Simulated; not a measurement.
# F3RbCa, a composed functional: a self-consistent calculation at fixed positions

Program: an electronic-structure code (development build), plane waves with its own PAW datasets. The cell matches entry 1530112 of the Crystallography Open Database, at 1.036 times its volume per atom.

## Input

Lengths are in Å, energies in eV and positions fractional. Keys for the starting density, mixing and convergence are left out.

```yaml
crystal:
  lattice:
    - [4.498438, 0.0, 0.0]
    - [0.0, 4.498438, 0.0]
    - [0.0, 0.0, 4.498438]
  atoms:
    - { symbol: F, position: [0.0, 0.5, 0.5] }
    - { symbol: F, position: [0.5, 0.0, 0.5] }
    - { symbol: F, position: [0.5, 0.5, 0.0] }
    - { symbol: Rb, position: [0.0, 0.0, 0.0] }
    - { symbol: Ca, position: [0.5, 0.5, 0.5] }
kpoints:
  mp_grid: { grid: [2, 2, 2], shift: [0, 0, 0] }
magnetization:
  spin_polarized: false
scf:
  occupations: { method: gaussian, width: 0.0182 }
hamiltonian:
  pseudopotentials: { kind: paw }
  xc:
    exchange: pbe
    correlation: pbe
    exx: [{ coeff: 0.175, omega: 0.737 }, { coeff: 0.056 }]
basis:
  ecutwfc: 420
```

## Result

The hybrid ran on the mesh above. Its free energy and density were then corrected to a 4×4×4 mesh, by adding the change that a PBE run showed between the two meshes.

- Free energy: -7519.7374 eV per cell, -1503.9475 eV per atom (its zero depends on the PAW datasets)
- Valence electrons: 40
- k-points at the start of the run: 4
- Spin: not polarised

Electrons near each atom are the smooth valence density's integral over a sphere (radii in Å: F 0.96, Rb 1.40, Ca 1.40). The spheres may overlap, only waves up to 11 Å⁻¹ are summed, and the values aren't ionic charges.

| Atom | Electrons |
|---|---|
| F 1 | 6.74 |
| F 2 | 6.74 |
| F 3 | 6.74 |
| Rb 4 | 7.44 |
| Ca 5 | 8.63 |

Long-wave Fourier components of the smooth valence density, as the integral over the cell of the density times exp(-iG·r), in electrons:

| h k l | d, Å | Re | Im |
|---|---|---|---|
| 0 0 1 | 4.498 | -7.68 | 0.00 |
| 0 1 0 | 4.498 | -7.68 | 0.00 |
| 1 0 0 | 4.498 | -7.68 | 0.00 |
| 0 1 1 | 3.181 | 4.65 | 0.00 |
| 0 1 -1 | 3.181 | 4.65 | 0.00 |
| 1 0 1 | 3.181 | 4.65 | 0.00 |
| 1 0 -1 | 3.181 | 4.65 | 0.00 |
| 1 1 0 | 3.181 | 4.65 | 0.00 |
| 1 -1 0 | 3.181 | 4.65 | 0.00 |
| 1 1 1 | 2.597 | 13.7 | 0.00 |
| 1 1 -1 | 2.597 | 13.7 | 0.00 |
| 1 -1 1 | 2.597 | 13.7 | 0.00 |
| 1 -1 -1 | 2.597 | 13.7 | 0.00 |
| 0 0 2 | 2.249 | 20.4 | 0.00 |

This state isn't known to be the ground state.
